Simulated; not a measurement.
# Ni2Na4O4, PBE: a self-consistent calculation at fixed positions

Program: an electronic-structure code (development build), plane waves with its own PAW datasets. The cell is strained, with displaced atoms. It was generated, and needn't be a real material.

## Input

Lengths are in Å, energies in eV and positions fractional. Keys for the starting density, mixing and convergence are left out.

```yaml
crystal:
  lattice:
    - [2.833766, 0.012563, 0.004067]
    - [1.394296, -5.049425, 0.014112]
    - [-0.011941, 0.019725, -8.298042]
  atoms:
    - { symbol: Ni, position: [0.185287, 0.6868, 0.014306] }
    - { symbol: Ni, position: [0.917789, 0.246916, 0.518372] }
    - { symbol: Na, position: [0.471833, 0.208444, 0.159304] }
    - { symbol: Na, position: [0.656697, 0.776158, 0.64481] }
    - { symbol: Na, position: [0.12738, 0.745888, 0.329146] }
    - { symbol: Na, position: [0.856048, 0.317627, 0.822528] }
    - { symbol: O, position: [0.486922, 0.033526, 0.397909] }
    - { symbol: O, position: [0.525426, 0.942002, 0.9152] }
    - { symbol: O, position: [0.340404, 0.404009, 0.608572] }
    - { symbol: O, position: [0.766256, 0.537746, 0.107981] }
kpoints:
  mp_grid: { grid: [7, 4, 2], shift: [0.5, 0.0, 0.5] }
magnetization:
  spin_polarized: false
scf:
  occupations: { method: fermi_dirac }
  lower_state_search: "off"
hamiltonian:
  pseudopotentials: { kind: paw }
  xc: pbe
basis:
  ecutwfc: 420
```

## Result

- Free energy: -19895.1557 eV per cell, -1989.5156 eV per atom (its zero depends on the PAW datasets)
- Energy extrapolated to zero smearing: -19895.1409 eV per cell
- Valence electrons: 96
- k-points at the start of the run: 28
- Spin: not polarised

Electrons near each atom are the smooth valence density's integral over a sphere (radii in Å: Ni 1.38, Na 1.40, O 0.95). The spheres may overlap, only waves up to 11 Å⁻¹ are summed, and the values aren't ionic charges.

| Atom | Electrons |
|---|---|
| Ni 1 | 18.49 |
| Ni 2 | 18.54 |
| Na 3 | 8.62 |
| Na 4 | 8.42 |
| Na 5 | 8.66 |
| Na 6 | 8.51 |
| O 7 | 5.65 |
| O 8 | 5.55 |
| O 9 | 5.76 |
| O 10 | 5.76 |

Long-wave Fourier components of the smooth valence density, as its integral over the cell times exp(-iG·r), in electrons:

| h k l | d, Å | Re | Im |
|---|---|---|---|
| 0 0 1 | 8.298 | -0.49 | -0.35 |
| 0 1 0 | 5.056 | -5.27 | -1.44 |
| 0 1 -1 | 4.327 | -12.7 | 23.1 |
| 0 1 1 | 4.308 | -2.85 | 17.4 |
| 0 0 2 | 4.149 | 22.5 | -8.62 |
| 0 1 -2 | 3.215 | 0.68 | -11.9 |
| 0 1 2 | 3.200 | -5.80 | 12.8 |
| 0 0 3 | 2.766 | 1.33 | 2.05 |
| 1 0 0 | 2.735 | 4.72 | 0.10 |
| 1 1 0 | 2.722 | 4.59 | 0.18 |
| 1 0 -1 | 2.599 | 5.23 | -12.3 |
| 1 0 1 | 2.596 | -16.6 | -8.96 |
| 1 1 -1 | 2.590 | -11.0 | 15.0 |
| 1 1 1 | 2.583 | 15.9 | 10.3 |

This state isn't known to be the ground state.
